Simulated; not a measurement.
# F8Na2Au2, r2SCAN: a self-consistent calculation at fixed positions

Program: an electronic-structure code (development build), plane waves with its own PAW datasets. The cell is strained, with displaced atoms. It was generated, and needn't be a real material. It carries a charge of +1 e.

## Input

Lengths are in Å, energies in eV and positions fractional. Keys for the starting density, mixing and convergence are left out.

```yaml
crystal:
  lattice:
    - [-0.001769, 5.784271, -0.035722]
    - [5.734804, -0.001769, -0.047287]
    - [2.910492, 2.924471, -5.334221]
  atoms:
    - { symbol: F, position: [0.776312, 0.303892, 0.752477] }
    - { symbol: F, position: [0.308833, 0.46445, 0.715446] }
    - { symbol: F, position: [0.45756, 0.963785, 0.717409] }
    - { symbol: F, position: [0.944828, 0.791455, 0.748226] }
    - { symbol: F, position: [0.716883, 0.519315, 0.280602] }
    - { symbol: F, position: [0.205911, 0.743383, 0.254012] }
    - { symbol: F, position: [0.045572, 0.186337, 0.266968] }
    - { symbol: F, position: [0.55246, 0.040182, 0.269655] }
    - { symbol: Na, position: [0.246641, 0.249306, 0.498759] }
    - { symbol: Na, position: [0.757984, 0.718453, 0.490768] }
    - { symbol: Au, position: [0.471012, 0.023369, 0.040604] }
    - { symbol: Au, position: [0.992623, 0.494249, 0.992678] }
kpoints:
  mp_grid: { grid: [4, 4, 4], shift: [0.0, 0.0, 0.5] }
magnetization:
  spin_polarized: false
scf:
  occupations: { method: fermi_dirac }
  lower_state_search: "off"
hamiltonian:
  pseudopotentials: { kind: paw }
  xc: r2scan
total_charge: 1
basis:
  ecutwfc: 500
```

## Result

- Free energy: -35782.2025 eV per cell, -2981.8502 eV per atom (its zero depends on the PAW datasets)
- Energy extrapolated to zero smearing: -35782.0865 eV per cell
- Valence electrons: 111
- k-points at the start of the run: 32
- Spin: not polarised

Electrons near each atom are the smooth valence density's integral over a sphere (radii in Å: F 0.96, Na 1.40, Au 1.40). The spheres may overlap, only waves up to 11 Å⁻¹ are summed, and the values aren't ionic charges.

| Atom | Electrons |
|---|---|
| F 1 | 6.68 |
| F 2 | 6.63 |
| F 3 | 6.54 |
| F 4 | 6.67 |
| F 5 | 6.66 |
| F 6 | 6.82 |
| F 7 | 6.63 |
| F 8 | 6.71 |
| Na 9 | 8.19 |
| Na 10 | 8.28 |
| Au 11 | 18.40 |
| Au 12 | 17.83 |

Long-wave Fourier components of the smooth valence density, as the integral over the cell of the density times exp(-iG·r), in electrons:

| h k l | d, Å | Re | Im |
|---|---|---|---|
| 0 0 1 | 5.292 | 9.47 | -3.68 |
| 1 0 1 | 5.102 | 1.16 | 1.25 |
| 0 1 1 | 5.077 | 0.37 | -9.23 |
| 1 0 0 | 5.049 | -0.13 | -0.83 |
| 0 1 0 | 5.007 | -0.07 | -3.13 |
| 1 -1 0 | 4.074 | -24.2 | -9.59 |
| 1 1 1 | 4.071 | -24.8 | 2.00 |
| 1 1 2 | 3.259 | -35.0 | 3.20 |
| 1 -1 -1 | 3.233 | -34.7 | -5.46 |
| 1 -1 1 | 3.223 | -37.9 | 0.06 |
| 1 1 0 | 3.195 | -35.6 | -3.20 |
| 1 0 2 | 3.029 | -4.36 | 6.50 |
| 0 1 2 | 3.027 | -4.74 | -9.16 |
| 1 0 -1 | 2.995 | 2.61 | -2.74 |

This state isn't known to be the ground state.
